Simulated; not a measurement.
# CoCeGe3, PBE +U: a self-consistent calculation at fixed positions

Program: an electronic-structure code (development build), plane waves with its own PAW datasets. The cell matches entry 1527922 of the Crystallography Open Database, at 0.983 times its volume per atom.

## Input

Lengths are in Å, energies in eV and positions fractional. Keys for the starting density, mixing and convergence are left out.

```yaml
crystal:
  lattice:
    - [-2.14756953, 2.14756953, 4.8875206]
    - [2.14756953, -2.14756953, 4.8875206]
    - [2.14756953, 2.14756953, -4.8875206]
  atoms:
    - { symbol: Co, position: [0.0, 0.0, 0.0] }
    - { symbol: Ce, position: [0.3344, 0.3344, 0.0] }
    - { symbol: Ge, position: [0.7707, 0.7707, 0.0] }
    - { symbol: Ge, position: [0.5985, 0.0985, 0.5] }
    - { symbol: Ge, position: [0.0985, 0.5985, 0.5] }
kpoints:
  mp_grid: { grid: [5, 5, 6], shift: [0.0, 0.0, 0.0] }
magnetization:
  spin_polarized: true
scf:
  occupations: { method: gaussian, width: 0.0368 }
hamiltonian:
  pseudopotentials: { kind: paw }
  xc: pbe
  hubbard:
    projectors: all-electron-ortho-atomic
    sites:
      - { species: Ce, l: f, u_eff: 3.67 }
      - { species: Co, l: d, u_eff: 3.46 }
basis:
  ecutwfc: 420
```

## Result

- Free energy: -24586.2045 eV per cell, -4917.2409 eV per atom (its zero depends on the PAW datasets)
- Energy extrapolated to zero smearing: -24586.2041 eV per cell
- Valence electrons: 71
- k-points at the start of the run: 48
- Spin: collinear
- Total spin moment of the cell: about 0.9 μB

Electrons near each atom are the smooth valence density's integral over a sphere (radii in Å: Co 1.39, Ce 1.40, Ge 1.40). The spheres may overlap, only waves up to 11 Å⁻¹ are summed, and the values aren't ionic charges. The spin moments are the program's own, from other spheres that don't overlap.

| Atom | Electrons | Spin moment, μB |
|---|---|---|
| Co 1 | 17.15 | -0.11 |
| Ce 2 | 9.36 | 0.98 |
| Ge 3 | 13.15 | 0.00 |
| Ge 4 | 13.08 | 0.00 |
| Ge 5 | 13.08 | 0.00 |

Long-wave Fourier components of the smooth valence density, as its integral over the cell times exp(-iG·r), in electrons:

| h k l | d, Å | Re | Im |
|---|---|---|---|
| 1 1 -1 | 4.888 | 7.44 | -12.4 |
| 0 1 0 | 3.932 | 12.4 | 5.24 |
| 0 1 -1 | 3.932 | 12.4 | 5.23 |
| 1 0 0 | 3.932 | 12.4 | 5.24 |
| 1 0 -1 | 3.932 | 12.4 | 5.23 |
| 0 0 1 | 3.037 | 7.69 | 0.00 |
| 1 -1 0 | 3.037 | 7.69 | 0.00 |
| 2 1 -2 | 2.596 | 11.7 | -8.25 |
| 1 2 -2 | 2.596 | 11.7 | -8.25 |
| 1 2 -1 | 2.596 | 11.7 | -8.25 |
| 2 1 -1 | 2.596 | 11.7 | -8.25 |
| 0 2 -1 | 2.580 | -4.29 | 21.8 |
| 1 1 0 | 2.580 | -4.29 | 21.8 |
| 1 1 -2 | 2.580 | -4.29 | 21.8 |

This state isn't known to be the ground state. An open f shell has many self-consistent states, and a run often ends in a higher one.
